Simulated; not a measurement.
# RuF3, LDA +U: a self-consistent calculation at fixed positions

Program: an electronic-structure code (development build), plane waves with its own PAW datasets. The cell is a known structure type with other elements put in, at an estimated volume. It was generated, and needn't be a real material.

## Input

Lengths are in Å, energies in eV and positions fractional. Keys for the starting density, mixing and convergence are left out.

```yaml
crystal:
  lattice:
    - [3.93662225, 0.0, 0.0]
    - [0.0, 3.93662225, 0.0]
    - [0.0, 0.0, 3.93662225]
  atoms:
    - { symbol: Ru, position: [0.0, 0.0, 0.0], spin: 5.0 }
    - { symbol: F, position: [0.5, 0.0, 0.0] }
    - { symbol: F, position: [0.0, 0.5, 0.0] }
    - { symbol: F, position: [0.0, 0.0, 0.5] }
kpoints:
  mp_grid: { grid: [5, 5, 5], shift: [0.0, 0.0, 0.0] }
magnetization:
  spin_polarized: true
scf:
  occupations: { method: fermi_dirac, width: 0.0387 }
hamiltonian:
  pseudopotentials: { kind: paw }
  xc: lda
  hubbard:
    projectors: all-electron-ortho-atomic
    sites: [{ species: Ru, l: d, u_eff: 3.53 }]
basis:
  ecutwfc: 420
```

## Result

- Free energy: -8134.4299 eV per cell, -2033.6075 eV per atom (its zero depends on the PAW datasets)
- Energy extrapolated to zero smearing: -8134.4293 eV per cell
- Valence electrons: 37
- k-points at the start of the run: 63 (the crystal's symmetry wasn't imposed)
- Spin: collinear
- Total spin moment of the cell: about 1.0 μB

Electrons near each atom are the smooth valence density's integral over a sphere (radii in Å: Ru 1.40, F 0.96). The spheres may overlap, only waves up to 11 Å⁻¹ are summed, and the values aren't ionic charges. The spin moments are the program's own, from other spheres that don't overlap.

| Atom | Electrons | Spin moment, μB |
|---|---|---|
| Ru 1 | 15.45 | 0.61 |
| F 2 | 6.75 | 0.04 |
| F 3 | 6.75 | 0.04 |
| F 4 | 6.75 | 0.04 |

Eigenvalues of the Hubbard occupation matrices (spin up; spin down):

- Ru 1 4d: 0.26 0.26 0.99 0.99 0.99; 0.19 0.25 0.25 0.98 0.98

Long-wave Fourier components of the smooth valence density, as its integral over the cell times exp(-iG·r), in electrons:

| h k l | d, Å | Re | Im |
|---|---|---|---|
| 0 0 1 | 3.937 | 17.4 | 0.00 |
| 0 1 0 | 3.937 | 17.4 | 0.00 |
| 1 0 0 | 3.937 | 17.4 | 0.00 |
| 0 1 1 | 2.784 | 3.65 | 0.00 |
| 0 1 -1 | 2.784 | 3.52 | 0.00 |
| 1 0 1 | 2.784 | 3.65 | 0.00 |
| 1 0 -1 | 2.784 | 3.52 | 0.00 |
| 1 1 0 | 2.784 | 3.65 | 0.00 |
| 1 -1 0 | 2.784 | 3.52 | 0.00 |
| 1 1 1 | 2.273 | -6.32 | 0.00 |
| 1 1 -1 | 2.273 | -6.40 | 0.00 |
| 1 -1 1 | 2.273 | -6.40 | 0.00 |
| 1 -1 -1 | 2.273 | -6.40 | 0.00 |
| 0 0 2 | 1.968 | 17.3 | 0.00 |

This state isn't known to be the ground state.
